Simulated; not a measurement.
# Ir3Mn, PBEsol: a self-consistent calculation at fixed positions

Program: an electronic-structure code (development build), plane waves with its own PAW datasets. The cell is a known structure type with other elements put in, then strained and with its atoms displaced. It was generated, and needn't be a real material.

## Input

Lengths are in Å, energies in eV and positions fractional. Keys for the starting density, mixing and convergence are left out.

```yaml
crystal:
  lattice:
    - [3.663672, 0.001194, -0.001903]
    - [0.001194, 3.664736, 0.000406]
    - [-0.001903, 0.000406, 3.669385]
  atoms:
    - { symbol: Ir, position: [0.008981, 0.484557, 0.524944] }
    - { symbol: Ir, position: [0.493089, 0.001008, 0.480757] }
    - { symbol: Ir, position: [0.484271, 0.49744, 0.004602] }
    - { symbol: Mn, position: [0.043318, 0.016663, 0.005281] }
kpoints:
  mp_grid: { grid: [5, 5, 5], shift: [0.5, 0.5, 0.5] }
magnetization:
  spin_polarized: false
scf:
  occupations: { method: fermi_dirac }
  lower_state_search: "off"
hamiltonian:
  pseudopotentials: { kind: paw }
  xc: pbesol
basis:
  ecutwfc: 420
```

## Result

- Free energy: -39265.6549 eV per cell, -9816.4137 eV per atom (its zero depends on the PAW datasets)
- Energy extrapolated to zero smearing: -39265.5967 eV per cell
- Valence electrons: 66
- k-points at the start of the run: 63
- Spin: not polarised

Electrons near each atom are the smooth valence density's integral over a sphere (radii in Å: Ir 1.40, Mn 1.40). The spheres may overlap, only waves up to 11 Å⁻¹ are summed, and the values aren't ionic charges.

| Atom | Electrons |
|---|---|
| Ir 1 | 16.64 |
| Ir 2 | 16.65 |
| Ir 3 | 16.67 |
| Mn 4 | 15.52 |

Long-wave Fourier components of the smooth valence density, as its integral over the cell times exp(-iG·r), in electrons:

| h k l | d, Å | Re | Im |
|---|---|---|---|
| 0 0 1 | 3.669 | 0.13 | -0.31 |
| 0 1 0 | 3.665 | -0.09 | -2.63 |
| 1 0 0 | 3.664 | -0.46 | -5.48 |
| 1 0 -1 | 2.594 | 0.79 | -4.84 |
| 0 1 1 | 2.593 | 0.93 | -2.68 |
| 0 1 -1 | 2.593 | 0.76 | 2.15 |
| 1 1 0 | 2.592 | 0.27 | -3.18 |
| 1 0 1 | 2.591 | 0.64 | -0.26 |
| 1 -1 0 | 2.590 | 0.93 | -0.01 |
| 1 1 -1 | 2.118 | 25.9 | -1.06 |
| 1 -1 -1 | 2.117 | 26.4 | -0.78 |
| 1 1 1 | 2.116 | 25.8 | -2.35 |
| 1 -1 1 | 2.115 | 26.0 | -2.08 |
| 0 0 2 | 1.835 | 20.6 | -1.05 |

This state isn't known to be the ground state.
